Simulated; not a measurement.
# Co2B2Nd, PBE: a self-consistent calculation at fixed positions

Program: an electronic-structure code (development build), plane waves with its own PAW datasets. The cell matches entry 1511000 of the Crystallography Open Database, at 1.037 times its volume per atom.

## Input

Lengths are in Å, energies in eV and positions fractional. Keys for the starting density, mixing and convergence are left out.

```yaml
crystal:
  lattice:
    - [-1.8150049, 1.8150049, 4.93331086]
    - [1.8150049, -1.8150049, 4.93331086]
    - [1.8150049, 1.8150049, -4.93331086]
  atoms:
    - { symbol: Co, position: [0.75, 0.25, 0.5] }
    - { symbol: Co, position: [0.25, 0.75, 0.5] }
    - { symbol: B, position: [0.375, 0.375, 0.0] }
    - { symbol: B, position: [0.625, 0.625, 0.0] }
    - { symbol: Nd, position: [0.0, 0.0, 0.0] }
kpoints:
  mp_grid: { grid: [5, 5, 7], shift: [0.5, 0.5, 0.5] }
magnetization:
  spin_polarized: true
scf:
  occupations: { method: fermi_dirac }
hamiltonian:
  pseudopotentials: { kind: paw }
  xc: pbe
basis:
  ecutwfc: 420
```

## Result

- Free energy: -17896.5246 eV per cell, -3579.3049 eV per atom (its zero depends on the PAW datasets)
- Energy extrapolated to zero smearing: -17896.4244 eV per cell
- Valence electrons: 54
- k-points at the start of the run: 88 (the crystal's symmetry wasn't imposed)
- Spin: collinear
- Total spin moment of the cell: about 3.0 μB

Electrons near each atom are the smooth valence density's integral over a sphere (radii in Å: Co 1.39, B 1.15, Nd 1.40). The spheres may overlap, only waves up to 11 Å⁻¹ are summed, and the values aren't ionic charges. The spin moments are the program's own, from other spheres that don't overlap.

| Atom | Electrons | Spin moment, μB |
|---|---|---|
| Co 1 | 17.00 | -0.15 |
| Co 2 | 17.00 | -0.15 |
| B 3 | 2.69 | 0.00 |
| B 4 | 2.69 | 0.00 |
| Nd 5 | 11.69 | 3.02 |

Long-wave Fourier components of the smooth valence density, as its integral over the cell times exp(-iG·r), in electrons:

| h k l | d, Å | Re | Im |
|---|---|---|---|
| 1 1 -1 | 4.933 | -19.9 | 0.00 |
| 1 0 -1 | 3.407 | 5.29 | 0.00 |
| 0 1 0 | 3.407 | 5.29 | 0.00 |
| 0 1 -1 | 3.407 | 5.29 | 0.00 |
| 1 0 0 | 3.407 | 5.29 | 0.00 |
| 0 0 1 | 2.567 | -15.8 | 0.00 |
| 1 -1 0 | 2.567 | -15.8 | 0.00 |
| 2 2 -2 | 2.467 | 25.3 | 0.00 |
| 2 1 -2 | 2.437 | 6.05 | 0.00 |
| 1 2 -2 | 2.437 | 6.04 | 0.00 |
| 1 2 -1 | 2.437 | 6.05 | 0.00 |
| 2 1 -1 | 2.437 | 6.04 | 0.00 |
| 0 2 -1 | 2.277 | 25.4 | 0.00 |
| 1 1 -2 | 2.277 | 25.4 | 0.00 |

This state isn't known to be the ground state. An open f shell has many self-consistent states, and a run often ends in a higher one.
